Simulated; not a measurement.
# Cr2Ti4S8, a composed functional: a self-consistent calculation at fixed positions

Program: an electronic-structure code (development build), plane waves with its own PAW datasets. The cell is a known structure type with other elements put in, at an estimated volume. It was generated, and needn't be a real material.

## Input

Lengths are in Å, energies in eV and positions fractional. Keys for the starting density, mixing and convergence are left out.

```yaml
crystal:
  lattice:
    - [0.0, 5.00983494, 5.00983494]
    - [5.00983494, 0.0, 5.00983494]
    - [5.00983494, 5.00983494, 0.0]
  atoms:
    - { symbol: Cr, position: [0.125, 0.125, 0.125] }
    - { symbol: Cr, position: [0.875, 0.875, 0.875] }
    - { symbol: Ti, position: [0.5, 0.5, 0.5] }
    - { symbol: Ti, position: [0.0, 0.5, 0.5] }
    - { symbol: Ti, position: [0.5, 0.5, 0.0] }
    - { symbol: Ti, position: [0.5, 0.0, 0.5] }
    - { symbol: S, position: [0.25525, 0.25525, 0.25525] }
    - { symbol: S, position: [0.26575, 0.74475, 0.74475] }
    - { symbol: S, position: [0.25525, 0.25525, 0.73425] }
    - { symbol: S, position: [0.74475, 0.26575, 0.74475] }
    - { symbol: S, position: [0.73425, 0.25525, 0.25525] }
    - { symbol: S, position: [0.74475, 0.74475, 0.74475] }
    - { symbol: S, position: [0.25525, 0.73425, 0.25525] }
    - { symbol: S, position: [0.74475, 0.74475, 0.26575] }
kpoints:
  mp_grid: { grid: [3, 3, 3], shift: [0.0, 0.0, 0.0] }
magnetization:
  spin_polarized: false
scf:
  occupations: { method: fermi_dirac }
  lower_state_search: "off"
hamiltonian:
  pseudopotentials: { kind: paw }
  xc: { exchange: r2scan, correlation: pbe }
basis:
  ecutwfc: 500
```

## Result

- Free energy: -24044.5462 eV per cell, -1717.4676 eV per atom (its zero depends on the PAW datasets)
- Energy extrapolated to zero smearing: -24044.3388 eV per cell
- Valence electrons: 124
- k-points at the start of the run: 4
- Spin: not polarised

Electrons near each atom are the smooth valence density's integral over a sphere (radii in Å: Cr 1.40, Ti 1.40, S 1.32). The spheres may overlap, only waves up to 11 Å⁻¹ are summed, and the values aren't ionic charges.

| Atom | Electrons |
|---|---|
| Cr 1 | 13.59 |
| Cr 2 | 13.59 |
| Ti 3 | 10.97 |
| Ti 4 | 10.97 |
| Ti 5 | 10.97 |
| Ti 6 | 10.97 |
| S 7 | 5.61 |
| S 8 | 5.61 |
| S 9 | 5.61 |
| S 10 | 5.61 |
| S 11 | 5.61 |
| S 12 | 5.61 |
| S 13 | 5.61 |
| S 14 | 5.61 |

Long-wave Fourier components of the smooth valence density, as its integral over the cell times exp(-iG·r), in electrons:

| h k l | d, Å | Re | Im |
|---|---|---|---|
| 1 1 1 | 5.785 | 4.83 | 0.00 |
| 0 0 1 | 5.785 | -4.83 | 0.00 |
| 0 1 0 | 5.785 | -4.83 | 0.00 |
| 1 0 0 | 5.785 | -4.83 | 0.00 |
| 1 1 2 | 3.542 | -20.6 | 0.00 |
| 1 -1 0 | 3.542 | 20.6 | 0.00 |
| 0 1 -1 | 3.542 | 20.6 | 0.00 |
| 1 0 -1 | 3.542 | 20.6 | 0.00 |
| 1 2 1 | 3.542 | -20.6 | 0.00 |
| 2 1 1 | 3.542 | -20.6 | 0.00 |
| 0 1 2 | 3.021 | -27.5 | 0.00 |
| 0 2 1 | 3.021 | -27.5 | 0.00 |
| 1 0 2 | 3.021 | -27.5 | 0.00 |
| 1 2 2 | 3.021 | -27.5 | 0.00 |

This state isn't known to be the ground state.
